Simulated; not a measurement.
# S4Nb2Na, PBE: a self-consistent calculation at fixed positions

Program: an electronic-structure code (development build), plane waves with its own PAW datasets. The cell is a crystal's, with a point defect. It was generated, and needn't be a real material.

## Input

Lengths are in Å, energies in eV and positions fractional. Keys for the starting density, mixing and convergence are left out.

```yaml
crystal:
  lattice:
    - [1.719627, 2.939161, 0.042232]
    - [-1.688745, 2.921331, 0.011015]
    - [0.134662, 0.132614, 13.832339]
  atoms:
    - { symbol: S, position: [0.318946, 0.266907, 0.122974] }
    - { symbol: S, position: [0.624123, 0.737595, 0.650879] }
    - { symbol: S, position: [0.354533, 0.375508, 0.371558] }
    - { symbol: S, position: [0.676747, 0.645094, 0.856763] }
    - { symbol: Nb, position: [0.010504, 0.061456, 0.247957] }
    - { symbol: Nb, position: [0.096789, 0.895851, 0.773627] }
    - { symbol: Na, position: [0.023128, 0.000901, 0.485055] }
kpoints:
  mp_grid: { grid: [6, 6, 2], shift: [0.5, 0.0, 0.0] }
magnetization:
  spin_polarized: false
scf:
  occupations: { method: fermi_dirac }
  lower_state_search: "off"
hamiltonian:
  pseudopotentials: { kind: paw }
  xc: pbe
basis:
  ecutwfc: 420
```

## Result

- Free energy: -14204.0380 eV per cell, -2029.1483 eV per atom (its zero depends on the PAW datasets)
- Energy extrapolated to zero smearing: -14203.9810 eV per cell
- Valence electrons: 59
- k-points at the start of the run: 36
- Spin: not polarised

Electrons near each atom are the smooth valence density's integral over a sphere (radii in Å: S 1.32, Nb 1.40, Na 1.40). The spheres may overlap, only waves up to 11 Å⁻¹ are summed, and the values aren't ionic charges.

| Atom | Electrons |
|---|---|
| S 1 | 5.32 |
| S 2 | 5.46 |
| S 3 | 5.51 |
| S 4 | 5.89 |
| Nb 5 | 11.29 |
| Nb 6 | 11.91 |
| Na 7 | 8.53 |

Long-wave Fourier components of the smooth valence density, as its integral over the cell times exp(-iG·r), in electrons:

| h k l | d, Å | Re | Im |
|---|---|---|---|
| 0 0 1 | 13.829 | -6.36 | 0.04 |
| 0 0 2 | 6.914 | -16.8 | 4.65 |
| 0 0 3 | 4.610 | -11.2 | -4.15 |
| 0 0 4 | 3.457 | 8.71 | -1.26 |
| 1 0 0 | 2.959 | 12.9 | -5.50 |
| 0 1 0 | 2.933 | 14.1 | 1.80 |
| 1 1 0 | 2.930 | 13.8 | -4.01 |
| 1 0 1 | 2.909 | -7.91 | -1.81 |
| 1 0 -1 | 2.878 | -2.00 | 2.84 |
| 1 1 1 | 2.877 | -3.73 | -0.53 |
| 0 1 -1 | 2.873 | 7.31 | 1.25 |
| 0 1 1 | 2.865 | -18.2 | -1.51 |
| 1 1 -1 | 2.855 | -9.04 | 0.31 |
| 0 0 5 | 2.766 | -1.66 | -5.67 |

This state isn't known to be the ground state.
